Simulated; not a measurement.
# Ta4Te4Se4Ga, a composed functional: a self-consistent calculation at fixed positions

Program: an electronic-structure code (development build), plane waves with its own PAW datasets. The cell is a slab in vacuum. It was generated, and needn't be a real material.

## Input

Lengths are in Å, energies in eV and positions fractional. Keys for the starting density, mixing and convergence are left out.

```yaml
crystal:
  lattice:
    - [7.840797, 0.0, 0.0]
    - [3.858632, -6.828205, 0.0]
    - [0.0, 0.0, 21.77917882]
  atoms:
    - { symbol: Ta, position: [0.912924, 0.904126, 0.60971899] }
    - { symbol: Ta, position: [0.874377, 0.528581, 0.608966] }
    - { symbol: Ta, position: [0.778251, 0.761695, 0.48724342] }
    - { symbol: Ta, position: [0.495045, 0.887069, 0.6002936] }
    - { symbol: Te, position: [0.892803, 0.914695, 0.39107744] }
    - { symbol: Te, position: [0.912708, 0.438726, 0.39703028] }
    - { symbol: Te, position: [0.122513, 0.088165, 0.56021105] }
    - { symbol: Te, position: [0.42469, 0.941676, 0.39028101] }
    - { symbol: Se, position: [0.57224, 0.582074, 0.54592989] }
    - { symbol: Se, position: [0.578202, 0.094413, 0.55178619] }
    - { symbol: Se, position: [0.44657, 0.420776, 0.40817401] }
    - { symbol: Se, position: [0.16356, 0.566786, 0.54475077] }
    - { symbol: Ga, position: [0.105756, 0.097281, 0.4414211] }
kpoints:
  mp_grid: { grid: [3, 3, 1], shift: [0.5, 0.5, 0.0] }
magnetization:
  spin_polarized: false
scf:
  occupations: { method: fermi_dirac, width: 0.1463 }
  lower_state_search: "off"
hamiltonian:
  pseudopotentials: { kind: paw }
  xc: { exchange: { rpw86: 0.87, pbe: 0.13 }, correlation: pbe }
efield:
  axis: 3
  dipole_correction: true
basis:
  ecutwfc: 420
```

## Result

- Free energy: -93876.8952 eV per cell, -7221.2996 eV per atom (its zero depends on the PAW datasets)
- Energy extrapolated to zero smearing: -93876.3556 eV per cell
- Valence electrons: 193
- k-points at the start of the run: 5
- Spin: not polarised

Electrons near each atom are the smooth valence density's integral over a sphere (radii in Å: Ta 1.40, Te 1.40, Se 1.40, Ga 1.40). The spheres may overlap, only waves up to 11 Å⁻¹ are summed, and the values aren't ionic charges.

| Atom | Electrons |
|---|---|
| Ta 1 | 10.88 |
| Ta 2 | 10.93 |
| Ta 3 | 10.90 |
| Ta 4 | 11.33 |
| Te 5 | 13.99 |
| Te 6 | 14.03 |
| Te 7 | 14.27 |
| Te 8 | 14.04 |
| Se 9 | 15.07 |
| Se 10 | 15.29 |
| Se 11 | 14.53 |
| Se 12 | 14.85 |
| Ga 13 | 12.15 |

Long-wave Fourier components of the smooth valence density, as its integral over the cell times exp(-iG·r), in electrons:

| h k l | d, Å | Re | Im |
|---|---|---|---|
| 0 0 1 | 21.779 | -165 | -0.40 |
| 0 0 2 | 10.890 | 95.7 | -2.90 |
| 0 0 3 | 7.260 | -15.1 | 11.6 |
| 0 1 0 | 6.828 | 14.4 | 17.5 |
| 1 0 0 | 6.826 | 5.64 | 12.9 |
| 1 1 0 | 6.773 | -20.0 | -8.21 |
| 0 1 1 | 6.516 | -19.7 | -14.0 |
| 0 1 -1 | 6.516 | -2.14 | -14.3 |
| 1 0 1 | 6.514 | -7.50 | -9.21 |
| 1 0 -1 | 6.514 | 0.38 | -9.60 |
| 1 1 1 | 6.468 | 15.5 | 1.95 |
| 1 1 -1 | 6.468 | 17.1 | 11.4 |
| 0 1 2 | 5.785 | 16.4 | 5.88 |
| 0 1 -2 | 5.785 | -11.5 | 7.07 |

This state isn't known to be the ground state.
